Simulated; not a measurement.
# Ce2Al2Si6, PBE +U: a self-consistent calculation at fixed positions

Program: an electronic-structure code (development build), plane waves with its own PAW datasets. The cell is a known structure type with other elements put in, then strained and with its atoms displaced. It was generated, and needn't be a real material.

## Input

Lengths are in Å, energies in eV and positions fractional. Keys for the starting density, mixing and convergence are left out.

```yaml
crystal:
  lattice:
    - [6.067191, 0.048757, 0.113674]
    - [-2.99137, 5.278141, -0.018265]
    - [0.105767, 0.041441, 5.617315]
  atoms:
    - { symbol: Ce, position: [0.341461, 0.671966, 0.773068] }
    - { symbol: Ce, position: [0.661174, 0.353426, 0.237402] }
    - { symbol: Al, position: [0.025281, 0.003726, 0.005451] }
    - { symbol: Al, position: [0.008662, 0.995898, 0.501223] }
    - { symbol: Si, position: [0.213746, 0.400553, 0.263285] }
    - { symbol: Si, position: [0.801748, 0.220612, 0.766309] }
    - { symbol: Si, position: [0.585604, 0.821814, 0.239569] }
    - { symbol: Si, position: [0.805785, 0.608341, 0.771881] }
    - { symbol: Si, position: [0.210858, 0.82091, 0.282476] }
    - { symbol: Si, position: [0.394356, 0.204675, 0.752352] }
kpoints:
  mp_grid: { grid: [4, 4, 3], shift: [0.0, 0.0, 0.5] }
magnetization:
  spin_polarized: true
scf:
  occupations: { method: fermi_dirac }
hamiltonian:
  pseudopotentials: { kind: paw }
  xc: pbe
  hubbard:
    projectors: all-electron-ortho-atomic
    sites: [{ species: Ce, l: f, u_eff: 2.26 }]
basis:
  ecutwfc: 420
```

## Result

- Free energy: -18040.9009 eV per cell, -1804.0901 eV per atom (its zero depends on the PAW datasets)
- Energy extrapolated to zero smearing: -18040.8083 eV per cell
- Valence electrons: 54
- k-points at the start of the run: 26
- Spin: collinear
- Total spin moment of the cell: about 1.8 μB

Electrons near each atom are the smooth valence density's integral over a sphere (radii in Å: Ce 1.40, Al 1.40, Si 1.40). The spheres may overlap, only waves up to 11 Å⁻¹ are summed, and the values aren't ionic charges. The spin moments are the program's own, from other spheres that don't overlap.

| Atom | Electrons | Spin moment, μB |
|---|---|---|
| Ce 1 | 9.41 | 0.89 |
| Ce 2 | 9.43 | 0.87 |
| Al 3 | 2.39 | 0.00 |
| Al 4 | 2.40 | 0.00 |
| Si 5 | 3.47 | -0.01 |
| Si 6 | 3.48 | 0.00 |
| Si 7 | 3.54 | -0.01 |
| Si 8 | 3.58 | -0.01 |
| Si 9 | 3.66 | 0.00 |
| Si 10 | 3.55 | -0.01 |

Long-wave Fourier components of the smooth valence density, as its integral over the cell times exp(-iG·r), in electrons:

| h k l | d, Å | Re | Im |
|---|---|---|---|
| 0 0 1 | 5.614 | 2.09 | -0.09 |
| 0 1 0 | 5.302 | -6.31 | 0.49 |
| 1 0 0 | 5.299 | -7.02 | -0.78 |
| 1 -1 0 | 5.229 | -4.84 | -1.22 |
| 1 0 1 | 3.932 | 5.00 | 0.98 |
| 0 1 1 | 3.882 | -7.08 | 0.34 |
| 1 -1 1 | 3.875 | -7.19 | -0.33 |
| 0 1 -1 | 3.827 | 5.16 | -0.03 |
| 1 0 -1 | 3.779 | -6.67 | 0.12 |
| 1 -1 -1 | 3.779 | 6.09 | 0.95 |
| 1 1 0 | 3.074 | 9.04 | -1.21 |
| 1 -2 0 | 3.033 | 8.58 | 1.35 |
| 2 -1 0 | 3.032 | 9.01 | -0.40 |
| 0 0 2 | 2.807 | -12.1 | 1.33 |

This state isn't known to be the ground state. An open f shell has many self-consistent states, and a run often ends in a higher one.
